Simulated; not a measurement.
# NiBi2Mg2, a composed functional: a self-consistent calculation at fixed positions

Program: an electronic-structure code (development build), plane waves with its own PAW datasets. The cell is a known structure type with other elements put in, at an estimated volume. It was generated, and needn't be a real material.

## Input

Lengths are in Å, energies in eV and positions fractional. Keys for the starting density, mixing and convergence are left out.

```yaml
crystal:
  lattice:
    - [2.264735, 3.922633, 0.0]
    - [-2.264735, 3.922633, 0.0]
    - [0.0, 0.0, 7.327681]
  atoms:
    - { symbol: Ni, position: [0.0, 0.0, 0.0] }
    - { symbol: Bi, position: [0.6667, 0.6666, 0.24119] }
    - { symbol: Bi, position: [0.3333, 0.3334, 0.75881] }
    - { symbol: Mg, position: [0.6667, 0.6666, 0.6308] }
    - { symbol: Mg, position: [0.3333, 0.3334, 0.3692] }
kpoints:
  mp_grid: { grid: [5, 5, 3], shift: [0.0, 0.0, 0.5] }
magnetization:
  spin_polarized: false
scf:
  occupations: { method: fermi_dirac }
  lower_state_search: "off"
hamiltonian:
  pseudopotentials: { kind: paw }
  xc: { exchange: r2scan, correlation: pbesol }
basis:
  ecutwfc: 500
```

## Result

- Free energy: -34556.5870 eV per cell, -6911.3174 eV per atom (its zero depends on the PAW datasets)
- Energy extrapolated to zero smearing: -34556.5243 eV per cell
- Valence electrons: 68
- k-points at the start of the run: 24
- Spin: not polarised

Electrons near each atom are the smooth valence density's integral over a sphere (radii in Å: Ni 1.38, Bi 1.40, Mg 1.40). The spheres may overlap, only waves up to 11 Å⁻¹ are summed, and the values aren't ionic charges.

| Atom | Electrons |
|---|---|
| Ni 1 | 16.93 |
| Bi 2 | 13.04 |
| Bi 3 | 13.04 |
| Mg 4 | 8.99 |
| Mg 5 | 8.99 |

Long-wave Fourier components of the smooth valence density, as its integral over the cell times exp(-iG·r), in electrons:

| h k l | d, Å | Re | Im |
|---|---|---|---|
| 0 0 1 | 7.328 | 6.03 | 0.00 |
| 0 1 0 | 3.923 | -2.88 | 0.00 |
| 1 0 0 | 3.923 | -2.86 | 0.00 |
| 1 1 0 | 3.923 | -2.86 | 0.00 |
| 0 0 2 | 3.664 | -5.42 | 0.00 |
| 0 1 1 | 3.458 | 25.4 | 0.00 |
| 0 1 -1 | 3.458 | 12.8 | 0.00 |
| 1 0 1 | 3.458 | 25.4 | 0.00 |
| 1 0 -1 | 3.458 | 12.8 | 0.00 |
| 1 1 1 | 3.458 | 12.8 | 0.00 |
| 1 1 -1 | 3.458 | 25.4 | 0.00 |
| 0 1 2 | 2.678 | 33.0 | 0.00 |
| 0 1 -2 | 2.678 | 7.30 | 0.00 |
| 1 0 2 | 2.678 | 33.0 | 0.00 |

This state isn't known to be the ground state.
